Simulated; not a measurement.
# Cu2Sc2O4, PBE +U: a self-consistent calculation at fixed positions

Program: an electronic-structure code (development build), plane waves with its own PAW datasets. The cell matches entry 4000157 of the Crystallography Open Database, at 1.038 times its volume per atom.

## Input

Lengths are in Å, energies in eV and positions fractional. Keys for the starting density, mixing and convergence are left out.

```yaml
crystal:
  lattice:
    - [3.25623271, 0.0, 0.0]
    - [-1.62811636, 2.81998277, 0.0]
    - [0.0, 0.0, 11.55065106]
  atoms:
    - { symbol: Cu, position: [0.3333, 0.6667, 0.25] }
    - { symbol: Cu, position: [0.6666, 0.3333, 0.75] }
    - { symbol: Sc, position: [0.0, 0.0, 0.0] }
    - { symbol: Sc, position: [0.0, 0.0, 0.5] }
    - { symbol: O, position: [0.3333, 0.6667, 0.08941] }
    - { symbol: O, position: [0.6666, 0.3333, 0.58941] }
    - { symbol: O, position: [0.3333, 0.6667, 0.41059] }
    - { symbol: O, position: [0.6667, 0.3334, 0.91059] }
kpoints:
  mp_grid: { grid: [6, 6, 2], shift: [0.0, 0.0, 0.0] }
magnetization:
  spin_polarized: false
scf:
  occupations: { method: fermi_dirac }
hamiltonian:
  pseudopotentials: { kind: paw }
  xc: pbe
  hubbard:
    projectors: all-electron-ortho-atomic
    sites: [{ species: Cu, l: d, u_eff: 2.28 }]
basis:
  ecutwfc: 420
```

## Result

- Free energy: -19800.1144 eV per cell, -2475.0143 eV per atom (its zero depends on the PAW datasets)
- Energy extrapolated to zero smearing: -19800.1144 eV per cell
- Valence electrons: 84
- k-points at the start of the run: 40
- Spin: not polarised

Electrons near each atom are the smooth valence density's integral over a sphere (radii in Å: Cu 1.40, Sc 1.40, O 0.95). The spheres may overlap, only waves up to 11 Å⁻¹ are summed, and the values aren't ionic charges.

| Atom | Electrons |
|---|---|
| Cu 1 | 18.91 |
| Cu 2 | 18.91 |
| Sc 3 | 9.87 |
| Sc 4 | 9.87 |
| O 5 | 5.74 |
| O 6 | 5.74 |
| O 7 | 5.74 |
| O 8 | 5.74 |

Eigenvalues of the Hubbard occupation matrices (for one spin):

- Cu 1 3d: 0.87 0.99 0.99 1.00 1.00
- Cu 2 3d: 0.87 0.99 0.99 1.00 1.00

Long-wave Fourier components of the smooth valence density, as its integral over the cell times exp(-iG·r), in electrons:

| h k l | d, Å | Re | Im |
|---|---|---|---|
| 0 0 2 | 5.775 | -7.10 | 0.00 |
| 0 0 4 | 2.888 | 30.0 | 0.00 |
| 0 1 0 | 2.820 | -10.9 | 0.00 |
| 1 -1 0 | 2.820 | -10.9 | -0.01 |
| 1 0 0 | 2.820 | -10.9 | -0.01 |
| 0 1 1 | 2.740 | 31.9 | 0.00 |
| 0 1 -1 | 2.740 | -31.9 | 0.00 |
| 1 -1 1 | 2.740 | 31.9 | 0.01 |
| 1 -1 -1 | 2.740 | -31.9 | -0.01 |
| 1 0 1 | 2.740 | -31.9 | -0.01 |
| 1 0 -1 | 2.740 | 31.9 | 0.01 |
| 0 1 2 | 2.534 | 20.7 | 0.00 |
| 0 1 -2 | 2.534 | 20.7 | 0.00 |
| 1 -1 2 | 2.534 | 20.7 | 0.00 |

This state isn't known to be the ground state.
